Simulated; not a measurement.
# CdN2Br2, PBE: a self-consistent calculation at fixed positions

Program: an electronic-structure code (development build), plane waves with its own PAW datasets. The cell matches entry 9008056 of the Crystallography Open Database, at 0.977 times its volume per atom.

## Input

Lengths are in Å, energies in eV and positions fractional. Keys for the starting density, mixing and convergence are left out.

```yaml
crystal:
  lattice:
    - [4.241519, 4.241519, 0.0]
    - [4.241519, -4.241519, 0.0]
    - [0.0, 0.0, -4.097654]
  atoms:
    - { symbol: Cd, position: [0.0, 0.0, 0.0] }
    - { symbol: "N", position: [0.25, 0.75, 0.0] }
    - { symbol: "N", position: [0.75, 0.25, 0.0] }
    - { symbol: Br, position: [0.233, 0.233, 0.5] }
    - { symbol: Br, position: [0.767, 0.767, 0.5] }
kpoints:
  mp_grid: { grid: [3, 3, 5], shift: [0.0, 0.0, 0.0] }
magnetization:
  spin_polarized: false
scf:
  occupations: { method: fermi_dirac, width: 0.0131 }
  lower_state_search: "off"
hamiltonian:
  pseudopotentials: { kind: paw }
  xc: pbe
basis:
  ecutwfc: 420
```

## Result

- Free energy: -14577.3971 eV per cell, -2915.4794 eV per atom (its zero depends on the PAW datasets)
- Energy extrapolated to zero smearing: -14577.3897 eV per cell
- Valence electrons: 44
- k-points at the start of the run: 12
- Spin: not polarised

Electrons near each atom are the smooth valence density's integral over a sphere (radii in Å: Cd 1.40, N 1.02, Br 1.40). The spheres may overlap, only waves up to 11 Å⁻¹ are summed, and the values aren't ionic charges.

| Atom | Electrons |
|---|---|
| Cd 1 | 18.80 |
| N 2 | 4.18 |
| N 3 | 4.18 |
| Br 4 | 5.86 |
| Br 5 | 5.86 |

Long-wave Fourier components of the smooth valence density, as its integral over the cell times exp(-iG·r), in electrons:

| h k l | d, Å | Re | Im |
|---|---|---|---|
| 0 1 0 | 5.998 | 18.8 | 0.00 |
| 1 0 0 | 5.998 | 18.8 | 0.00 |
| 1 1 0 | 4.242 | 15.3 | 0.00 |
| 1 -1 0 | 4.242 | 16.8 | 0.00 |
| 0 0 1 | 4.098 | 15.0 | 0.00 |
| 0 1 1 | 3.384 | 13.6 | 0.00 |
| 0 1 -1 | 3.384 | 13.6 | 0.00 |
| 1 0 1 | 3.384 | 13.6 | 0.00 |
| 1 0 -1 | 3.384 | 13.6 | 0.00 |
| 0 2 0 | 2.999 | 1.66 | 0.00 |
| 2 0 0 | 2.999 | 1.66 | 0.00 |
| 1 1 1 | 2.947 | 24.9 | 0.00 |
| 1 1 -1 | 2.947 | 24.9 | 0.00 |
| 1 -1 1 | 2.947 | 1.60 | 0.00 |

This state isn't known to be the ground state.
